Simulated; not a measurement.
# Ba2B2F6Mg, a composed functional: a self-consistent calculation at fixed positions

Program: an electronic-structure code (development build), plane waves with its own PAW datasets. The cell is a known structure type with other elements put in, at an estimated volume. It was generated, and needn't be a real material.

## Input

Lengths are in Å, energies in eV and positions fractional. Keys for the starting density, mixing and convergence are left out.

```yaml
crystal:
  lattice:
    - [2.753163, 4.768614, 0.0]
    - [-2.753163, 4.768614, 0.0]
    - [0.0, -3.179076, 5.674999]
  atoms:
    - { symbol: Ba, position: [0.22414, 0.22414, 0.67242] }
    - { symbol: Ba, position: [0.77586, 0.77586, 0.32758] }
    - { symbol: B, position: [0.4099, 0.4099, 0.2297] }
    - { symbol: B, position: [0.5901, 0.5901, 0.7703] }
    - { symbol: F, position: [0.2606, 0.7083, 0.2295] }
    - { symbol: F, position: [0.2606, 0.2606, 0.2295] }
    - { symbol: F, position: [0.7083, 0.2606, 0.2295] }
    - { symbol: F, position: [0.7394, 0.2917, 0.7705] }
    - { symbol: F, position: [0.2917, 0.7394, 0.7705] }
    - { symbol: F, position: [0.7394, 0.7394, 0.7705] }
    - { symbol: Mg, position: [0.0, 0.0, 0.0] }
kpoints:
  mp_grid: { grid: [4, 4, 3], shift: [0.5, 0.5, 0.5] }
magnetization:
  spin_polarized: false
scf:
  occupations: { method: fermi_dirac }
  lower_state_search: "off"
hamiltonian:
  pseudopotentials: { kind: paw }
  xc:
    exchange: { pbe: { weight: 1.0, kappa: 0.714, mu: 0.1054 } }
    correlation: pbesol
basis:
  ecutwfc: 420
```

## Result

- Free energy: -18686.9600 eV per cell, -1698.8145 eV per atom (its zero depends on the PAW datasets)
- Energy extrapolated to zero smearing: -18686.8728 eV per cell
- Valence electrons: 78
- k-points at the start of the run: 16
- Spin: not polarised

Electrons near each atom are the smooth valence density's integral over a sphere (radii in Å: Ba 1.40, B 1.15, F 0.96, Mg 1.40). The spheres may overlap, only waves up to 11 Å⁻¹ are summed, and the values aren't ionic charges.

| Atom | Electrons |
|---|---|
| Ba 1 | 7.48 |
| Ba 2 | 7.48 |
| B 3 | 4.86 |
| B 4 | 4.86 |
| F 5 | 6.82 |
| F 6 | 6.82 |
| F 7 | 6.82 |
| F 8 | 6.82 |
| F 9 | 6.82 |
| F 10 | 6.82 |
| Mg 11 | 9.16 |

Long-wave Fourier components of the smooth valence density, as its integral over the cell times exp(-iG·r), in electrons:

| h k l | d, Å | Re | Im |
|---|---|---|---|
| 0 0 1 | 5.675 | 7.71 | 0.00 |
| 1 0 0 | 4.592 | 1.77 | 0.00 |
| 0 1 0 | 4.592 | 1.77 | 0.00 |
| 1 1 -1 | 4.592 | 1.77 | 0.00 |
| 1 0 -1 | 4.160 | 11.1 | 0.00 |
| 1 1 0 | 4.160 | 11.1 | 0.00 |
| 0 1 -1 | 4.160 | 11.1 | 0.00 |
| 1 0 1 | 3.175 | -0.23 | 0.00 |
| 0 1 1 | 3.175 | -0.23 | 0.00 |
| 1 1 -2 | 3.175 | -0.24 | 0.00 |
| 0 0 2 | 2.837 | -28.2 | 0.00 |
| 0 1 -2 | 2.771 | 19.2 | 0.00 |
| 1 0 -2 | 2.771 | 19.2 | 0.00 |
| 1 1 1 | 2.771 | 19.2 | 0.00 |

This state isn't known to be the ground state.
